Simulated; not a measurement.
# Hg2H4BO3, r2SCAN: a self-consistent calculation at fixed positions

Program: an electronic-structure code (development build), plane waves with its own PAW datasets. The cell is a crystal's, with a point defect. It was generated, and needn't be a real material.

## Input

Lengths are in Å, energies in eV and positions fractional. Keys for the starting density, mixing and convergence are left out.

```yaml
crystal:
  lattice:
    - [-0.120819, -0.058315, 3.390464]
    - [5.681068, -0.056539, -0.050347]
    - [2.729101, 5.179753, 1.581106]
  atoms:
    - { symbol: Hg, position: [0.868067, 0.849567, 0.297392] }
    - { symbol: Hg, position: [0.147381, 0.161221, 0.701745] }
    - { symbol: H, position: [0.15369, 0.681693, 0.669093] }
    - { symbol: H, position: [0.861359, 0.346655, 0.330461] }
    - { symbol: H, position: [0.822858, 0.498323, 0.00191] }
    - { symbol: B, position: [0.477442, 0.116204, 0.004872] }
    - { symbol: O, position: [0.187131, 0.598877, 0.560847] }
    - { symbol: O, position: [0.773721, 0.153464, 0.436179] }
    - { symbol: H, position: [0.249037, 0.659267, 0.000114] }
    - { symbol: O, position: [0.950224, 0.689329, 0.996998] }
kpoints:
  mp_grid: { grid: [6, 4, 4], shift: [0.5, 0.0, 0.5] }
magnetization:
  spin_polarized: false
scf:
  occupations: { method: fermi_dirac, width: 0.0148 }
  lower_state_search: "off"
hamiltonian:
  pseudopotentials: { kind: paw }
  xc: r2scan
basis:
  ecutwfc: 500
```

## Result

- Free energy: -29574.0609 eV per cell, -2957.4061 eV per atom (its zero depends on the PAW datasets)
- Energy extrapolated to zero smearing: -29574.0599 eV per cell
- Valence electrons: 65
- k-points at the start of the run: 48
- Spin: not polarised

Electrons near each atom are the smooth valence density's integral over a sphere (radii in Å: Hg 1.40, H 0.66, B 1.15, O 0.95). The spheres may overlap, only waves up to 11 Å⁻¹ are summed, and the values aren't ionic charges.

| Atom | Electrons |
|---|---|
| Hg 1 | 18.73 |
| Hg 2 | 18.70 |
| H 3 | 1.11 |
| H 4 | 1.03 |
| H 5 | 0.72 |
| B 6 | 2.41 |
| O 7 | 5.88 |
| O 8 | 5.82 |
| H 9 | 0.89 |
| O 10 | 5.86 |

Long-wave Fourier components of the smooth valence density, as its integral over the cell times exp(-iG·r), in electrons:

| h k l | d, Å | Re | Im |
|---|---|---|---|
| 0 0 1 | 5.234 | -11.6 | -0.09 |
| 0 1 0 | 5.034 | 15.0 | 2.15 |
| 0 1 1 | 4.945 | 16.7 | 1.68 |
| 1 0 0 | 3.256 | 23.5 | 0.66 |
| 1 0 1 | 3.191 | 19.2 | 0.82 |
| 0 1 -1 | 3.001 | -20.8 | 7.88 |
| 1 -1 0 | 2.968 | 14.8 | -0.71 |
| 0 1 2 | 2.945 | -19.9 | 7.79 |
| 1 1 1 | 2.853 | 13.9 | -4.80 |
| 0 2 1 | 2.837 | 22.1 | 2.42 |
| 0 0 2 | 2.617 | -7.25 | 0.08 |
| 1 -1 -1 | 2.604 | 0.13 | -9.28 |
| 1 -1 1 | 2.561 | -3.11 | -9.30 |
| 1 1 0 | 2.548 | -4.26 | 9.52 |

This state isn't known to be the ground state.
